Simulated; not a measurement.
# N4P3, r2SCAN: a self-consistent calculation at fixed positions

Program: an electronic-structure code (development build), plane waves with its own PAW datasets. The cell is a crystal's, with a point defect. It was generated, and needn't be a real material.

## Input

Lengths are in Å, energies in eV and positions fractional. Keys for the starting density, mixing and convergence are left out.

```yaml
crystal:
  lattice:
    - [0.015868, 2.566986, -2.9e-05]
    - [-0.027805, -4.9e-05, 4.466613]
    - [6.524057, 1.322601, -2.27399]
  atoms:
    - { symbol: "N", position: [0.073231, 0.972686, 0.803763] }
    - { symbol: "N", position: [0.499113, 0.504557, 2.4e-05] }
    - { symbol: P, position: [0.694586, 0.782887, 0.648598] }
    - { symbol: P, position: [0.332893, 0.133228, 0.361817] }
    - { symbol: P, position: [0.99669, 0.310799, 0.005716] }
    - { symbol: "N", position: [0.779538, 0.940794, 0.445145] }
    - { symbol: "N", position: [0.235653, 0.495352, 0.535386] }
kpoints:
  mp_grid: { grid: [7, 4, 3], shift: [0.5, 0.5, 0.0] }
magnetization:
  spin_polarized: false
scf:
  occupations: { method: fermi_dirac }
  lower_state_search: "off"
hamiltonian:
  pseudopotentials: { kind: paw }
  xc: r2scan
basis:
  ecutwfc: 500
```

## Result

- Free energy: -3816.3627 eV per cell, -545.1947 eV per atom (its zero depends on the PAW datasets)
- Energy extrapolated to zero smearing: -3816.3442 eV per cell
- Valence electrons: 35
- k-points at the start of the run: 42
- Spin: not polarised

Electrons near each atom are the smooth valence density's integral over a sphere (radii in Å: N 1.02, P 1.39). The spheres may overlap, only waves up to 11 Å⁻¹ are summed, and the values aren't ionic charges.

| Atom | Electrons |
|---|---|
| N 1 | 5.50 |
| N 2 | 5.45 |
| P 3 | 7.17 |
| P 4 | 6.23 |
| P 5 | 7.26 |
| N 6 | 5.32 |
| N 7 | 5.37 |

Long-wave Fourier components of the smooth valence density, as its integral over the cell times exp(-iG·r), in electrons:

| h k l | d, Å | Re | Im |
|---|---|---|---|
| 0 0 1 | 6.502 | -3.59 | 3.69 |
| 0 1 -1 | 4.240 | -0.97 | -4.41 |
| 0 1 0 | 4.208 | 1.00 | 0.24 |
| 0 0 2 | 3.251 | 7.78 | 2.80 |
| 0 1 -2 | 3.130 | -9.33 | -7.87 |
| 0 1 1 | 3.091 | -6.08 | -1.85 |
| 1 0 1 | 2.524 | 0.12 | 2.29 |
| 1 0 0 | 2.512 | 0.69 | -1.38 |
| 0 1 -3 | 2.260 | -4.40 | 4.11 |
| 0 1 2 | 2.235 | -5.56 | 4.23 |
| 0 2 -1 | 2.233 | 0.06 | -2.62 |
| 1 1 0 | 2.226 | 2.81 | 3.51 |
| 1 -1 1 | 2.225 | 2.35 | -2.44 |
| 1 0 2 | 2.220 | -3.93 | 1.96 |

This state isn't known to be the ground state.
